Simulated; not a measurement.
# Pb2Si2, PBE: a self-consistent calculation at fixed positions

Program: an electronic-structure code (development build), plane waves with its own PAW datasets. The cell is disordered. It was generated, and needn't be a real material.

## Input

Lengths are in Å, energies in eV and positions fractional. Keys for the starting density, mixing and convergence are left out.

```yaml
crystal:
  lattice:
    - [4.690116, -0.26862, -0.213002]
    - [0.199948, 4.103776, -0.873061]
    - [0.143984, -0.281993, 4.966689]
  atoms:
    - { symbol: Pb, position: [0.124536, 0.776833, 0.596196] }
    - { symbol: Pb, position: [0.333063, 0.396068, 0.022952] }
    - { symbol: Si, position: [0.814585, 0.831958, 0.104906] }
    - { symbol: Si, position: [0.650496, 0.333123, 0.521092] }
kpoints:
  mp_grid: { grid: [4, 5, 4], shift: [0.5, 0.0, 0.0] }
magnetization:
  spin_polarized: false
scf:
  occupations: { method: fermi_dirac }
  lower_state_search: "off"
hamiltonian:
  pseudopotentials: { kind: paw }
  xc: pbe
basis:
  ecutwfc: 420
```

## Result

- Free energy: -25081.8015 eV per cell, -6270.4504 eV per atom (its zero depends on the PAW datasets)
- Energy extrapolated to zero smearing: -25081.7632 eV per cell
- Valence electrons: 36
- k-points at the start of the run: 40
- Spin: not polarised

Electrons near each atom are the smooth valence density's integral over a sphere (radii in Å: Pb 1.40, Si 1.40). The spheres may overlap, only waves up to 11 Å⁻¹ are summed, and the values aren't ionic charges.

| Atom | Electrons |
|---|---|
| Pb 1 | 12.10 |
| Pb 2 | 12.09 |
| Si 3 | 3.02 |
| Si 4 | 3.01 |

Long-wave Fourier components of the smooth valence density, as its integral over the cell times exp(-iG·r), in electrons:

| h k l | d, Å | Re | Im |
|---|---|---|---|
| 0 0 1 | 4.803 | 1.29 | 3.35 |
| 1 0 0 | 4.702 | 1.76 | -12.4 |
| 0 1 0 | 4.054 | -6.04 | 3.65 |
| 0 1 -1 | 3.596 | -2.06 | -11.3 |
| 1 0 -1 | 3.383 | -10.7 | -5.95 |
| 1 0 1 | 3.338 | -4.76 | 1.08 |
| 1 -1 0 | 3.074 | 3.30 | -4.20 |
| 1 1 0 | 3.067 | 5.64 | 13.0 |
| 1 1 -1 | 2.867 | -6.06 | 0.18 |
| 1 -1 1 | 2.846 | 14.6 | 4.47 |
| 0 1 1 | 2.763 | -9.54 | -7.30 |
| 0 0 2 | 2.402 | 7.90 | -7.38 |
| 1 -1 -1 | 2.392 | 5.26 | 9.15 |
| 1 1 1 | 2.372 | -5.85 | 5.86 |

This state isn't known to be the ground state.
